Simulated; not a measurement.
# BaAs2Co2, PBE: a self-consistent calculation at fixed positions

Program: an electronic-structure code (development build), plane waves with its own PAW datasets. The cell is a known structure type with other elements put in, then strained and with its atoms displaced. It was generated, and needn't be a real material.

## Input

Lengths are in Å, energies in eV and positions fractional. Keys for the starting density, mixing and convergence are left out.

```yaml
crystal:
  lattice:
    - [-0.04761, 3.921615, -0.019122]
    - [3.942641, -0.04761, 0.010686]
    - [1.929952, 1.96843, -6.415064]
  atoms:
    - { symbol: Ba, position: [0.960847, 0.005764, 0.995242] }
    - { symbol: As, position: [0.324904, 0.359227, 0.266435] }
    - { symbol: As, position: [0.66397, 0.691423, 0.664088] }
    - { symbol: Co, position: [0.74492, 0.17719, 0.484201] }
    - { symbol: Co, position: [0.223466, 0.779534, 0.507309] }
kpoints:
  mp_grid: { grid: [5, 5, 3], shift: [0.0, 0.0, 0.5] }
magnetization:
  spin_polarized: false
scf:
  occupations: { method: fermi_dirac }
  lower_state_search: "off"
hamiltonian:
  pseudopotentials: { kind: paw }
  xc: pbe
basis:
  ecutwfc: 420
```

## Result

- Free energy: -25915.6174 eV per cell, -5183.1235 eV per atom (its zero depends on the PAW datasets)
- Energy extrapolated to zero smearing: -25915.5441 eV per cell
- Valence electrons: 74
- k-points at the start of the run: 38
- Spin: not polarised

Electrons near each atom are the smooth valence density's integral over a sphere (radii in Å: Ba 1.40, As 1.40, Co 1.39). The spheres may overlap, only waves up to 11 Å⁻¹ are summed, and the values aren't ionic charges.

| Atom | Electrons |
|---|---|
| Ba 1 | 7.42 |
| As 2 | 14.26 |
| As 3 | 14.98 |
| Co 4 | 17.36 |
| Co 5 | 17.11 |

Long-wave Fourier components of the smooth valence density, as its integral over the cell times exp(-iG·r), in electrons:

| h k l | d, Å | Re | Im |
|---|---|---|---|
| 0 0 1 | 6.410 | -32.3 | -2.49 |
| 0 1 0 | 3.773 | 2.23 | 2.84 |
| 0 1 1 | 3.762 | -20.9 | -2.68 |
| 1 0 1 | 3.759 | -10.2 | -2.55 |
| 1 0 0 | 3.739 | -4.53 | 0.98 |
| 0 0 2 | 3.205 | 14.2 | -5.59 |
| 0 1 -1 | 2.905 | 14.9 | -8.01 |
| 1 0 2 | 2.903 | 17.1 | 8.83 |
| 0 1 2 | 2.890 | 31.5 | 7.12 |
| 1 0 -1 | 2.875 | 18.4 | -3.12 |
| 1 -1 0 | 2.814 | -0.70 | 5.42 |
| 1 1 1 | 2.747 | -0.77 | -3.52 |
| 1 -1 1 | 2.587 | 19.5 | -1.64 |
| 1 -1 -1 | 2.567 | 17.0 | -0.61 |

This state isn't known to be the ground state.
